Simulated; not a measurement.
# O8Lu2V2, a composed functional: a self-consistent calculation at fixed positions

Program: an electronic-structure code (development build), plane waves with its own PAW datasets. The cell is strained, with displaced atoms. It was generated, and needn't be a real material.

## Input

Lengths are in Å, energies in eV and positions fractional. Keys for the starting density, mixing and convergence are left out.

```yaml
crystal:
  lattice:
    - [-3.608226, 3.45008438, 2.93947456]
    - [3.54423183, -3.58006749, 3.01420517]
    - [3.58625978, 3.55810127, -3.08667676]
  atoms:
    - { symbol: O, position: [0.53904667, 0.34529028, 0.19092358] }
    - { symbol: O, position: [0.10008753, 0.40814929, 0.3165293] }
    - { symbol: O, position: [0.15982464, 0.35273693, 0.80858727] }
    - { symbol: O, position: [0.10243168, 0.79247676, 0.69215554] }
    - { symbol: O, position: [0.20494105, 0.90159676, 0.30831515] }
    - { symbol: O, position: [0.64947039, 0.46193111, 0.80827619] }
    - { symbol: O, position: [0.5874666, 0.89623336, 0.68554333] }
    - { symbol: O, position: [0.65818873, 0.84565518, 0.19409529] }
    - { symbol: Lu, position: [0.99745786, 0.99869689, 0.00266438] }
    - { symbol: Lu, position: [0.74740145, 0.24543543, 0.49683576] }
    - { symbol: V, position: [0.4938029, 0.49906212, 0.99614537] }
    - { symbol: V, position: [0.2533178, 0.754502, 0.49789676] }
kpoints:
  mp_grid: { grid: [4, 4, 4], shift: [0.0, 0.5, 0.5] }
magnetization:
  spin_polarized: false
scf:
  occupations: { method: gaussian, width: 0.0177 }
  lower_state_search: "off"
hamiltonian:
  pseudopotentials: { kind: paw }
  xc:
    exchange: { pbe: { weight: 1.0, kappa: 1.201, mu: 0.2363 } }
    correlation: pbe
basis:
  ecutwfc: 420
```

## Result

- Free energy: -39944.0018 eV per cell, -3328.6668 eV per atom (its zero depends on the PAW datasets)
- Energy extrapolated to zero smearing: -39944.0018 eV per cell
- Valence electrons: 124
- k-points at the start of the run: 32
- Spin: not polarised

Electrons near each atom are the smooth valence density's integral over a sphere (radii in Å: O 0.95, Lu 1.40, V 1.40). The spheres may overlap, only waves up to 11 Å⁻¹ are summed, and the values aren't ionic charges.

| Atom | Electrons |
|---|---|
| O 1 | 5.80 |
| O 2 | 5.85 |
| O 3 | 5.96 |
| O 4 | 5.80 |
| O 5 | 5.85 |
| O 6 | 5.82 |
| O 7 | 5.95 |
| O 8 | 5.85 |
| Lu 9 | 22.90 |
| Lu 10 | 22.91 |
| V 11 | 16.30 |
| V 12 | 16.47 |

Long-wave Fourier components of the smooth valence density, as its integral over the cell times exp(-iG·r), in electrons:

| h k l | d, Å | Re | Im |
|---|---|---|---|
| 1 -1 0 | 5.013 | 0.26 | 0.55 |
| 0 0 1 | 4.979 | -0.50 | -0.69 |
| 0 1 -1 | 4.633 | 7.15 | 8.55 |
| 1 0 -1 | 4.616 | 7.20 | -6.46 |
| 0 1 0 | 4.521 | 8.28 | -7.11 |
| 1 0 0 | 4.441 | 6.85 | 7.06 |
| 1 -1 -1 | 3.565 | 61.0 | -0.39 |
| 1 -1 1 | 3.502 | 60.2 | 0.00 |
| 1 1 -1 | 2.974 | -0.36 | 1.09 |
| 1 0 -2 | 2.841 | 2.74 | 3.37 |
| 0 1 -2 | 2.829 | 2.88 | -1.60 |
| 1 -2 1 | 2.819 | 3.59 | 1.93 |
| 1 -2 0 | 2.809 | 2.14 | -3.55 |
| 2 -1 -1 | 2.808 | 3.11 | 3.32 |

This state isn't known to be the ground state.
